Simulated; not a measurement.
# Ta4P2, PBEsol: a self-consistent calculation at fixed positions

Program: an electronic-structure code (development build), plane waves with its own PAW datasets. The cell is a known structure type with other elements put in, then strained and with its atoms displaced. It was generated, and needn't be a real material.

## Input

Lengths are in Å, energies in eV and positions fractional. Keys for the starting density, mixing and convergence are left out.

```yaml
crystal:
  lattice:
    - [0.007733, 4.244138, 0.036279]
    - [4.153686, 0.007733, 0.00884]
    - [2.065752, 2.064551, -7.021057]
  atoms:
    - { symbol: Ta, position: [0.488362, 0.033677, 0.008178] }
    - { symbol: Ta, position: [0.9619, 0.495485, 0.984395] }
    - { symbol: Ta, position: [0.344832, 0.296643, 0.343306] }
    - { symbol: Ta, position: [0.637607, 0.706378, 0.676181] }
    - { symbol: P, position: [0.100774, 0.204372, 0.670816] }
    - { symbol: P, position: [0.890365, 0.826538, 0.285994] }
kpoints:
  mp_grid: { grid: [5, 5, 3], shift: [0.0, 0.0, 0.0] }
magnetization:
  spin_polarized: false
scf:
  occupations: { method: gaussian, width: 0.0517 }
  lower_state_search: "off"
hamiltonian:
  pseudopotentials: { kind: paw }
  xc: pbesol
basis:
  ecutwfc: 420
```

## Result

- Free energy: -40704.3401 eV per cell, -6784.0567 eV per atom (its zero depends on the PAW datasets)
- Energy extrapolated to zero smearing: -40704.3361 eV per cell
- Valence electrons: 62
- k-points at the start of the run: 38
- Spin: not polarised

Electrons near each atom are the smooth valence density's integral over a sphere (radii in Å: Ta 1.40, P 1.39). The spheres may overlap, only waves up to 11 Å⁻¹ are summed, and the values aren't ionic charges.

| Atom | Electrons |
|---|---|
| Ta 1 | 11.11 |
| Ta 2 | 11.10 |
| Ta 3 | 10.98 |
| Ta 4 | 10.89 |
| P 5 | 4.56 |
| P 6 | 4.38 |

Long-wave Fourier components of the smooth valence density, as its integral over the cell times exp(-iG·r), in electrons:

| h k l | d, Å | Re | Im |
|---|---|---|---|
| 0 0 1 | 7.043 | 8.40 | 0.84 |
| 1 0 0 | 4.083 | -6.34 | 0.99 |
| 1 0 1 | 4.044 | -5.62 | 3.07 |
| 0 1 0 | 3.989 | -2.97 | -2.26 |
| 0 1 1 | 3.979 | -8.04 | -2.36 |
| 0 0 2 | 3.521 | 4.43 | 0.75 |
| 1 0 -1 | 3.176 | 10.2 | 2.12 |
| 1 0 2 | 3.122 | 9.13 | 1.03 |
| 0 1 -1 | 3.118 | 9.37 | 0.99 |
| 0 1 2 | 3.104 | 9.38 | -6.07 |
| 1 1 1 | 2.974 | 3.89 | -1.09 |
| 1 -1 0 | 2.963 | 2.43 | -2.04 |
| 1 1 0 | 2.755 | -19.1 | -1.01 |
| 1 -1 -1 | 2.740 | -12.5 | -2.83 |

This state isn't known to be the ground state.
